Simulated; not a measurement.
# N2SiSe6, PBE: a self-consistent calculation at fixed positions

Program: an electronic-structure code (development build), plane waves with its own PAW datasets. The cell is a known structure type with other elements put in, at an estimated volume. It was generated, and needn't be a real material.

## Input

Lengths are in Å, energies in eV and positions fractional. Keys for the starting density, mixing and convergence are left out.

```yaml
crystal:
  lattice:
    - [3.643064, 6.309971, 0.0]
    - [-3.643064, 6.309971, 0.0]
    - [0.0, 0.0, 6.041541]
  atoms:
    - { symbol: "N", position: [0.33333, 0.33334, 0.33] }
    - { symbol: "N", position: [0.66667, 0.66666, 0.67] }
    - { symbol: Si, position: [0.0, 0.0, 0.0] }
    - { symbol: Se, position: [0.139, 0.722, 0.799] }
    - { symbol: Se, position: [0.139, 0.139, 0.799] }
    - { symbol: Se, position: [0.722, 0.139, 0.799] }
    - { symbol: Se, position: [0.861, 0.278, 0.201] }
    - { symbol: Se, position: [0.278, 0.861, 0.201] }
    - { symbol: Se, position: [0.861, 0.861, 0.201] }
kpoints:
  mp_grid: { grid: [3, 3, 3], shift: [0.0, 0.0, 0.0] }
magnetization:
  spin_polarized: false
scf:
  occupations: { method: fermi_dirac, width: 0.0629 }
  lower_state_search: "off"
hamiltonian:
  pseudopotentials: { kind: paw }
  xc: pbe
basis:
  ecutwfc: 420
```

## Result

- Free energy: -34197.7065 eV per cell, -3799.7452 eV per atom (its zero depends on the PAW datasets)
- Energy extrapolated to zero smearing: -34197.5501 eV per cell
- Valence electrons: 110
- k-points at the start of the run: 7
- Spin: not polarised

Electrons near each atom are the smooth valence density's integral over a sphere (radii in Å: N 1.02, Si 1.40, Se 1.40). The spheres may overlap, only waves up to 11 Å⁻¹ are summed, and the values aren't ionic charges.

| Atom | Electrons |
|---|---|
| N 1 | 4.03 |
| N 2 | 4.03 |
| Si 3 | 5.52 |
| Se 4 | 14.89 |
| Se 5 | 14.89 |
| Se 6 | 14.89 |
| Se 7 | 14.89 |
| Se 8 | 14.89 |
| Se 9 | 14.89 |

Long-wave Fourier components of the smooth valence density, as its integral over the cell times exp(-iG·r), in electrons:

| h k l | d, Å | Re | Im |
|---|---|---|---|
| 0 1 0 | 6.310 | 30.4 | 0.00 |
| 1 0 0 | 6.310 | 30.4 | 0.00 |
| 1 1 0 | 6.310 | 30.4 | 0.00 |
| 0 0 1 | 6.042 | 24.5 | 0.00 |
| 0 1 1 | 4.364 | 20.3 | 0.00 |
| 0 1 -1 | 4.364 | 5.56 | 0.00 |
| 1 0 1 | 4.364 | 20.3 | 0.00 |
| 1 0 -1 | 4.364 | 5.56 | 0.00 |
| 1 1 1 | 4.364 | 5.56 | 0.00 |
| 1 1 -1 | 4.364 | 20.3 | 0.00 |
| 1 2 0 | 3.643 | -8.48 | 0.00 |
| 2 1 0 | 3.643 | -8.48 | 0.00 |
| 1 -1 0 | 3.643 | -8.48 | 0.00 |
| 0 2 0 | 3.155 | -30.6 | 0.00 |

This state isn't known to be the ground state.
